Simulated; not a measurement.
# F6In2, a composed functional: a self-consistent calculation at fixed positions

Program: an electronic-structure code (development build), plane waves with its own PAW datasets. The cell is a slab in vacuum. It was generated, and needn't be a real material.

## Input

Lengths are in Å, energies in eV and positions fractional. Keys for the starting density, mixing and convergence are left out.

```yaml
crystal:
  lattice:
    - [4.686364, 0.0, 0.0]
    - [-2.206347, 3.942089, 0.0]
    - [0.0, 0.0, 22.63819936]
  atoms:
    - { symbol: F, position: [0.706077, 0.887117, 0.45368868] }
    - { symbol: F, position: [0.171966, 0.404855, 0.45386345] }
    - { symbol: F, position: [0.529977, 0.198429, 0.45490822] }
    - { symbol: F, position: [0.893634, 0.510436, 0.61223161] }
    - { symbol: F, position: [0.4564, 0.971485, 0.60018354] }
    - { symbol: F, position: [0.99161, 0.058987, 0.62452844] }
    - { symbol: In, position: [0.849549, 0.282007, 0.53910824] }
    - { symbol: In, position: [0.541613, 0.572119, 0.37547156] }
kpoints:
  mp_grid: { grid: [5, 5, 1], shift: [0.5, 0.0, 0.0] }
magnetization:
  spin_polarized: false
scf:
  occupations: { method: fermi_dirac }
  lower_state_search: "off"
hamiltonian:
  pseudopotentials: { kind: paw }
  xc: { exchange: r2scan, correlation: pbe }
efield:
  axis: 3
  dipole_correction: true
basis:
  ecutwfc: 500
```

## Result

- Free energy: -16072.4010 eV per cell, -2009.0501 eV per atom (its zero depends on the PAW datasets)
- Energy extrapolated to zero smearing: -16072.2459 eV per cell
- Valence electrons: 68
- k-points at the start of the run: 13
- Spin: not polarised

Electrons near each atom are the smooth valence density's integral over a sphere (radii in Å: F 0.96, In 1.40). The spheres may overlap, only waves up to 11 Å⁻¹ are summed, and the values aren't ionic charges.

| Atom | Electrons |
|---|---|
| F 1 | 6.67 |
| F 2 | 6.67 |
| F 3 | 6.62 |
| F 4 | 6.63 |
| F 5 | 6.56 |
| F 6 | 6.44 |
| In 7 | 11.22 |
| In 8 | 11.19 |

Long-wave Fourier components of the smooth valence density, as its integral over the cell times exp(-iG·r), in electrons:

| h k l | d, Å | Re | Im |
|---|---|---|---|
| 0 0 1 | 22.638 | -57.4 | 1.77 |
| 0 0 2 | 11.319 | 31.4 | -2.46 |
| 0 0 3 | 7.546 | -3.12 | 0.83 |
| 0 0 4 | 5.660 | -14.9 | 3.71 |
| 0 0 5 | 4.528 | 17.9 | -10.1 |
| 1 0 0 | 4.089 | -3.60 | 13.9 |
| 1 0 1 | 4.024 | 1.36 | 0.72 |
| 1 0 -1 | 4.024 | 3.97 | -24.9 |
| 1 -1 0 | 3.967 | -4.01 | 9.65 |
| 0 1 0 | 3.942 | -2.92 | -10.7 |
| 1 -1 1 | 3.907 | 9.16 | -20.0 |
| 1 -1 -1 | 3.907 | 2.38 | 1.96 |
| 0 1 1 | 3.884 | 5.89 | 19.5 |
| 0 1 -1 | 3.884 | -2.28 | 2.56 |

This state isn't known to be the ground state.
